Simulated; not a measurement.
# Ti2Tl4, PBE: a self-consistent calculation at fixed positions

Program: an electronic-structure code (development build), plane waves with its own PAW datasets. The cell is a known structure type with other elements put in, at an estimated volume. It was generated, and needn't be a real material.

## Input

Lengths are in Å, energies in eV and positions fractional. Keys for the starting density, mixing and convergence are left out.

```yaml
crystal:
  lattice:
    - [1.682424, 2.914041, 0.0]
    - [-1.682424, 2.914041, 0.0]
    - [0.0, 0.0, 13.265072]
  atoms:
    - { symbol: Ti, position: [0.33333, 0.33334, 0.25] }
    - { symbol: Ti, position: [0.66666, 0.66667, 0.75] }
    - { symbol: Tl, position: [0.33333, 0.33334, 0.621] }
    - { symbol: Tl, position: [0.66666, 0.66667, 0.121] }
    - { symbol: Tl, position: [0.33333, 0.33334, 0.879] }
    - { symbol: Tl, position: [0.66667, 0.66667, 0.379] }
kpoints:
  mp_grid: { grid: [6, 6, 2], shift: [0.0, 0.0, 0.5] }
magnetization:
  spin_polarized: false
scf:
  occupations: { method: fermi_dirac }
  lower_state_search: "off"
hamiltonian:
  pseudopotentials: { kind: paw }
  xc: pbe
basis:
  ecutwfc: 420
```

## Result

- Free energy: -50770.6403 eV per cell, -8461.7734 eV per atom (its zero depends on the PAW datasets)
- Energy extrapolated to zero smearing: -50770.5617 eV per cell
- Valence electrons: 76
- k-points at the start of the run: 7
- Spin: not polarised

Electrons near each atom are the smooth valence density's integral over a sphere (radii in Å: Ti 1.40, Tl 1.40). The spheres may overlap, only waves up to 11 Å⁻¹ are summed, and the values aren't ionic charges.

| Atom | Electrons |
|---|---|
| Ti 1 | 11.30 |
| Ti 2 | 11.30 |
| Tl 3 | 11.52 |
| Tl 4 | 11.52 |
| Tl 5 | 11.52 |
| Tl 6 | 11.52 |

Long-wave Fourier components of the smooth valence density, as its integral over the cell times exp(-iG·r), in electrons:

| h k l | d, Å | Re | Im |
|---|---|---|---|
| 0 0 2 | 6.633 | -19.1 | 0.00 |
| 0 0 4 | 3.316 | -14.5 | 0.00 |
| 1 1 0 | 2.914 | -20.4 | 0.00 |
| 0 1 0 | 2.914 | -20.4 | 0.00 |
| 1 0 0 | 2.914 | -20.4 | 0.00 |
| 0 1 1 | 2.846 | 3.33 | 0.00 |
| 0 1 -1 | 2.846 | -3.33 | 0.00 |
| 1 1 1 | 2.846 | -3.33 | 0.00 |
| 1 1 -1 | 2.846 | 3.33 | 0.00 |
| 1 0 1 | 2.846 | 3.33 | 0.00 |
| 1 0 -1 | 2.846 | -3.33 | 0.00 |
| 1 1 2 | 2.668 | 5.99 | 0.00 |
| 1 1 -2 | 2.668 | 5.99 | 0.00 |
| 0 1 2 | 2.668 | 5.99 | 0.00 |

This state isn't known to be the ground state.
